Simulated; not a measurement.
# O2RbEr, a composed functional: a self-consistent calculation at fixed positions

Program: an electronic-structure code (development build), plane waves with its own PAW datasets. The cell is a crystal's, with a point defect. It was generated, and needn't be a real material.

## Input

Lengths are in Å, energies in eV and positions fractional. Keys for the starting density, mixing and convergence are left out.

```yaml
crystal:
  lattice:
    - [3.505898, -0.00985, 0.026157]
    - [-1.761479, 3.023752, 0.013941]
    - [-1.706764, 1.06968, 6.323512]
  atoms:
    - { symbol: O, position: [0.21043, 0.764252, 0.68112] }
    - { symbol: O, position: [0.768616, 0.244595, 0.296099] }
    - { symbol: Rb, position: [0.524633, 0.521603, 0.485292] }
    - { symbol: Er, position: [0.037012, 0.013926, 0.00553], spin: 3.0 }
kpoints:
  mp_grid: { grid: [6, 6, 3], shift: [0, 0, 0] }
magnetization:
  spin_polarized: true
scf:
  occupations: { method: fermi_dirac }
hamiltonian:
  pseudopotentials: { kind: paw }
  xc:
    exchange: hjs_pbesol
    correlation: pbesol
    exx: { coeff: 0.252, omega: 0.241 }
basis:
  ecutwfc: 420
```

## Result

- Free energy: -16359.9819 eV per cell, -4089.9955 eV per atom (its zero depends on the PAW datasets)
- Energy extrapolated to zero smearing: -16359.9815 eV per cell
- Valence electrons: 43
- k-points at the start of the run: 56
- Spin: collinear
- Total spin moment of the cell: about 3.0 μB

Electrons near each atom are the smooth valence density's integral over a sphere (radii in Å: O 0.95, Rb 1.40, Er 1.40). The spheres may overlap, only waves up to 11 Å⁻¹ are summed, and the values aren't ionic charges. The spin moments are the program's own, from other spheres that don't overlap.

| Atom | Electrons | Spin moment, μB |
|---|---|---|
| O 1 | 5.50 | -0.09 |
| O 2 | 5.55 | -0.04 |
| Rb 3 | 7.89 | -0.01 |
| Er 4 | 19.53 | 3.03 |

Long-wave Fourier components of the smooth valence density, as the integral over the cell of the density times exp(-iG·r), in electrons:

| h k l | d, Å | Re | Im |
|---|---|---|---|
| 0 0 1 | 6.326 | 7.80 | -1.62 |
| 0 0 2 | 3.163 | 12.0 | -1.22 |
| 1 -1 -1 | 2.999 | 11.0 | -1.10 |
| 1 0 0 | 2.997 | 11.3 | -2.54 |
| 0 1 0 | 2.973 | 10.5 | -0.71 |
| 1 -1 0 | 2.898 | 9.35 | -2.89 |
| 0 1 1 | 2.892 | 9.46 | -2.23 |
| 1 0 -1 | 2.863 | 8.85 | -3.65 |
| 1 0 1 | 2.576 | 22.7 | -2.64 |
| 1 -1 -2 | 2.554 | 23.1 | -1.97 |
| 0 1 -1 | 2.526 | 23.0 | -2.11 |
| 0 1 2 | 2.384 | 13.4 | -1.52 |
| 1 -1 1 | 2.377 | 13.0 | -1.70 |
| 1 0 -2 | 2.340 | 12.7 | -1.31 |

This state isn't known to be the ground state. A hybrid can settle in a wrong state on a partly filled d or f shell, so these values are doubtful.
